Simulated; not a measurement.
# Li2As2S6, PBE: a self-consistent calculation at fixed positions

Program: an electronic-structure code (development build), plane waves with its own PAW datasets. The cell is a known structure type with other elements put in, at an estimated volume. It was generated, and needn't be a real material.

## Input

Lengths are in Å, energies in eV and positions fractional. Keys for the starting density, mixing and convergence are left out.

```yaml
crystal:
  lattice:
    - [5.67372, 3.576573, 0.0]
    - [5.67372, -3.576573, 0.0]
    - [3.874959, 0.0, -5.418138]
  atoms:
    - { symbol: Li, position: [0.2407, 0.7593, 0.0] }
    - { symbol: Li, position: [0.7593, 0.2407, 0.0] }
    - { symbol: As, position: [0.1539, 0.1539, 0.4194] }
    - { symbol: As, position: [0.8461, 0.8461, 0.5806] }
    - { symbol: S, position: [0.7788, 0.2212, 0.5] }
    - { symbol: S, position: [0.2212, 0.7788, 0.5] }
    - { symbol: S, position: [0.1978, 0.1978, 0.6739] }
    - { symbol: S, position: [0.8022, 0.8022, 0.3261] }
    - { symbol: S, position: [0.3192, 0.3192, 0.0615] }
    - { symbol: S, position: [0.6808, 0.6808, 0.9385] }
kpoints:
  mp_grid: { grid: [3, 3, 4], shift: [0.0, 0.0, 0.0] }
magnetization:
  spin_polarized: false
scf:
  occupations: { method: fermi_dirac }
  lower_state_search: "off"
hamiltonian:
  pseudopotentials: { kind: paw }
  xc: pbe
total_charge: -1
basis:
  ecutwfc: 420
```

## Result

- Free energy: -15530.5232 eV per cell, -1553.0523 eV per atom (its zero depends on the PAW datasets)
- Energy extrapolated to zero smearing: -15530.4653 eV per cell
- Valence electrons: 73
- k-points at the start of the run: 14
- Spin: not polarised

Electrons near each atom are the smooth valence density's integral over a sphere (radii in Å: Li 1.40, As 1.40, S 1.32). The spheres may overlap, only waves up to 11 Å⁻¹ are summed, and the values aren't ionic charges.

| Atom | Electrons |
|---|---|
| Li 1 | 2.54 |
| Li 2 | 2.54 |
| As 3 | 15.16 |
| As 4 | 15.16 |
| S 5 | 5.58 |
| S 6 | 5.58 |
| S 7 | 5.55 |
| S 8 | 5.55 |
| S 9 | 5.59 |
| S 10 | 5.59 |

Long-wave Fourier components of the smooth valence density, as its integral over the cell times exp(-iG·r), in electrons:

| h k l | d, Å | Re | Im |
|---|---|---|---|
| 0 1 0 | 5.654 | 15.8 | 0.00 |
| 1 0 0 | 5.654 | 15.8 | 0.00 |
| 0 0 1 | 5.418 | -22.7 | 0.00 |
| 1 1 1 | 5.385 | -2.66 | 0.00 |
| 0 1 1 | 4.875 | -24.0 | 0.00 |
| 1 0 1 | 4.875 | -24.0 | 0.00 |
| 1 1 0 | 4.615 | -8.10 | 0.00 |
| 1 -1 0 | 3.577 | 25.3 | 0.00 |
| 0 1 -1 | 3.359 | -9.51 | 0.00 |
| 1 0 -1 | 3.359 | -9.51 | 0.00 |
| 1 2 1 | 3.343 | 20.2 | 0.00 |
| 2 1 1 | 3.343 | 20.2 | 0.00 |
| 1 1 2 | 3.330 | 23.0 | 0.00 |
| 1 -1 1 | 2.985 | -13.7 | 0.00 |

This state isn't known to be the ground state.
